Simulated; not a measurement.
# HfGe6Te6, r2SCAN: a self-consistent calculation at fixed positions

Program: an electronic-structure code (development build), plane waves with its own PAW datasets. The cell is a known structure type with other elements put in, then strained and with its atoms displaced. It was generated, and needn't be a real material.

## Input

Lengths are in Å, energies in eV and positions fractional. Keys for the starting density, mixing and convergence are left out.

```yaml
crystal:
  lattice:
    - [6.056134, -0.050322, -0.003778]
    - [-3.071647, 5.276718, -0.028441]
    - [-0.006025, -0.055861, 9.579025]
  atoms:
    - { symbol: Hf, position: [0.982742, 0.963116, 0.986855] }
    - { symbol: Ge, position: [0.369848, 0.770932, 0.491529] }
    - { symbol: Ge, position: [0.626827, 0.28064, 0.50007] }
    - { symbol: Ge, position: [0.291022, 0.651122, 0.02853] }
    - { symbol: Ge, position: [0.60916, 0.32005, 0.008146] }
    - { symbol: Ge, position: [0.96301, 0.97312, 0.334617] }
    - { symbol: Ge, position: [0.096512, 0.041093, 0.653769] }
    - { symbol: Te, position: [0.468467, 0.017313, 0.255277] }
    - { symbol: Te, position: [0.428723, 0.478084, 0.270026] }
    - { symbol: Te, position: [0.060283, 0.556806, 0.220834] }
    - { symbol: Te, position: [0.988106, 0.508926, 0.781952] }
    - { symbol: Te, position: [0.421033, 0.442433, 0.73927] }
    - { symbol: Te, position: [0.529563, 0.051755, 0.734503] }
kpoints:
  mp_grid: { grid: [4, 4, 2], shift: [0.0, 0.0, 0.0] }
magnetization:
  spin_polarized: false
scf:
  occupations: { method: fermi_dirac, width: 0.0908 }
  lower_state_search: "off"
hamiltonian:
  pseudopotentials: { kind: paw }
  xc: r2scan
basis:
  ecutwfc: 500
```

## Result

- Free energy: -83504.1753 eV per cell, -6423.3981 eV per atom (its zero depends on the PAW datasets)
- Energy extrapolated to zero smearing: -83504.0601 eV per cell
- Valence electrons: 206
- k-points at the start of the run: 20
- Spin: not polarised

Electrons near each atom are the smooth valence density's integral over a sphere (radii in Å: Hf 1.40, Ge 1.40, Te 1.40). The spheres may overlap, only waves up to 11 Å⁻¹ are summed, and the values aren't ionic charges.

| Atom | Electrons |
|---|---|
| Hf 1 | 23.52 |
| Ge 2 | 12.87 |
| Ge 3 | 12.91 |
| Ge 4 | 13.23 |
| Ge 5 | 12.73 |
| Ge 6 | 12.59 |
| Ge 7 | 13.02 |
| Te 8 | 14.31 |
| Te 9 | 14.27 |
| Te 10 | 14.52 |
| Te 11 | 14.15 |
| Te 12 | 14.30 |
| Te 13 | 14.31 |

Long-wave Fourier components of the smooth valence density, as its integral over the cell times exp(-iG·r), in electrons:

| h k l | d, Å | Re | Im |
|---|---|---|---|
| 0 0 1 | 9.579 | 10.9 | -2.27 |
| 1 -1 0 | 5.284 | -7.91 | -12.9 |
| 0 1 0 | 5.251 | 7.18 | -3.62 |
| 1 0 0 | 5.208 | -9.09 | -21.8 |
| 0 0 2 | 4.789 | -15.1 | -1.11 |
| 1 -1 1 | 4.636 | 16.8 | 2.04 |
| 0 1 -1 | 4.627 | -20.7 | 4.42 |
| 1 -1 -1 | 4.618 | 1.91 | -3.91 |
| 1 0 -1 | 4.589 | 26.2 | -0.97 |
| 0 1 1 | 4.582 | 7.93 | 7.85 |
| 1 0 1 | 4.562 | 18.1 | 3.66 |
| 0 1 -2 | 3.559 | 20.9 | 6.52 |
| 1 -1 2 | 3.557 | 4.00 | 1.45 |
| 1 -1 -2 | 3.540 | 8.92 | -12.2 |

This state isn't known to be the ground state.
